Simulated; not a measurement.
# CsTa3O10Ca2, r2SCAN: a self-consistent calculation at fixed positions

Program: an electronic-structure code (development build), plane waves with its own PAW datasets. The cell matches entry 1522043 of the Crystallography Open Database, at 0.999 times its volume per atom.

## Input

Lengths are in Å, energies in eV and positions fractional. Keys for the starting density, mixing and convergence are left out.

```yaml
crystal:
  lattice:
    - [3.86502928, 0.0, 0.0]
    - [0.0, 3.86502928, 0.0]
    - [0.0, 0.0, 15.25036437]
  atoms:
    - { symbol: Cs, position: [0.5, 0.5, 0.5] }
    - { symbol: Ta, position: [0.0, 0.0, 0.0] }
    - { symbol: Ta, position: [0.0, 0.0, 0.2788] }
    - { symbol: Ta, position: [0.0, 0.0, 0.7212] }
    - { symbol: O, position: [0.0, 0.5, 0.255] }
    - { symbol: O, position: [0.5, 0.0, 0.255] }
    - { symbol: O, position: [0.0, 0.5, 0.745] }
    - { symbol: O, position: [0.5, 0.0, 0.745] }
    - { symbol: O, position: [0.0, 0.0, 0.125] }
    - { symbol: O, position: [0.0, 0.0, 0.875] }
    - { symbol: O, position: [0.0, 0.0, 0.391] }
    - { symbol: O, position: [0.0, 0.0, 0.609] }
    - { symbol: Ca, position: [0.5, 0.5, 0.146] }
    - { symbol: Ca, position: [0.5, 0.5, 0.854] }
    - { symbol: O, position: [0.0, 0.5, 0.0] }
    - { symbol: O, position: [0.5, 0.0, 0.0] }
kpoints:
  mp_grid: { grid: [5, 5, 2], shift: [0.5, 0.5, 0.0] }
magnetization:
  spin_polarized: false
scf:
  occupations: { method: fermi_dirac, width: 0.0752 }
  lower_state_search: "off"
hamiltonian:
  pseudopotentials: { kind: paw }
  xc: r2scan
basis:
  ecutwfc: 500
```

## Result

- Free energy: -44871.9550 eV per cell, -2804.4972 eV per atom (its zero depends on the PAW datasets)
- Energy extrapolated to zero smearing: -44871.9550 eV per cell
- Valence electrons: 128
- k-points at the start of the run: 12
- Spin: not polarised

Electrons near each atom are the smooth valence density's integral over a sphere (radii in Å: Cs 1.40, Ta 1.40, O 0.95, Ca 1.40). The spheres may overlap, only waves up to 11 Å⁻¹ are summed, and the values aren't ionic charges.

| Atom | Electrons |
|---|---|
| Cs 1 | 6.69 |
| Ta 2 | 12.46 |
| Ta 3 | 12.43 |
| Ta 4 | 12.43 |
| O 5 | 5.87 |
| O 6 | 5.87 |
| O 7 | 5.87 |
| O 8 | 5.87 |
| O 9 | 5.81 |
| O 10 | 5.81 |
| O 11 | 5.85 |
| O 12 | 5.85 |
| Ca 13 | 8.35 |
| Ca 14 | 8.35 |
| O 15 | 5.89 |
| O 16 | 5.89 |

Long-wave Fourier components of the smooth valence density, as its integral over the cell times exp(-iG·r), in electrons:

| h k l | d, Å | Re | Im |
|---|---|---|---|
| 0 0 1 | 15.250 | 21.6 | 0.00 |
| 0 0 2 | 7.625 | -16.3 | 0.00 |
| 0 0 3 | 5.083 | 10.0 | 0.00 |
| 0 1 0 | 3.865 | 27.3 | 0.00 |
| 1 0 0 | 3.865 | 27.3 | 0.00 |
| 0 0 4 | 3.813 | 23.8 | 0.00 |
| 0 1 1 | 3.747 | 0.75 | 0.00 |
| 0 1 -1 | 3.747 | 0.75 | 0.00 |
| 1 0 1 | 3.747 | 0.75 | 0.00 |
| 1 0 -1 | 3.747 | 0.75 | 0.00 |
| 0 1 2 | 3.447 | -4.98 | 0.00 |
| 0 1 -2 | 3.447 | -4.98 | 0.00 |
| 1 0 2 | 3.447 | -4.98 | 0.00 |
| 1 0 -2 | 3.447 | -4.98 | 0.00 |

This state isn't known to be the ground state.
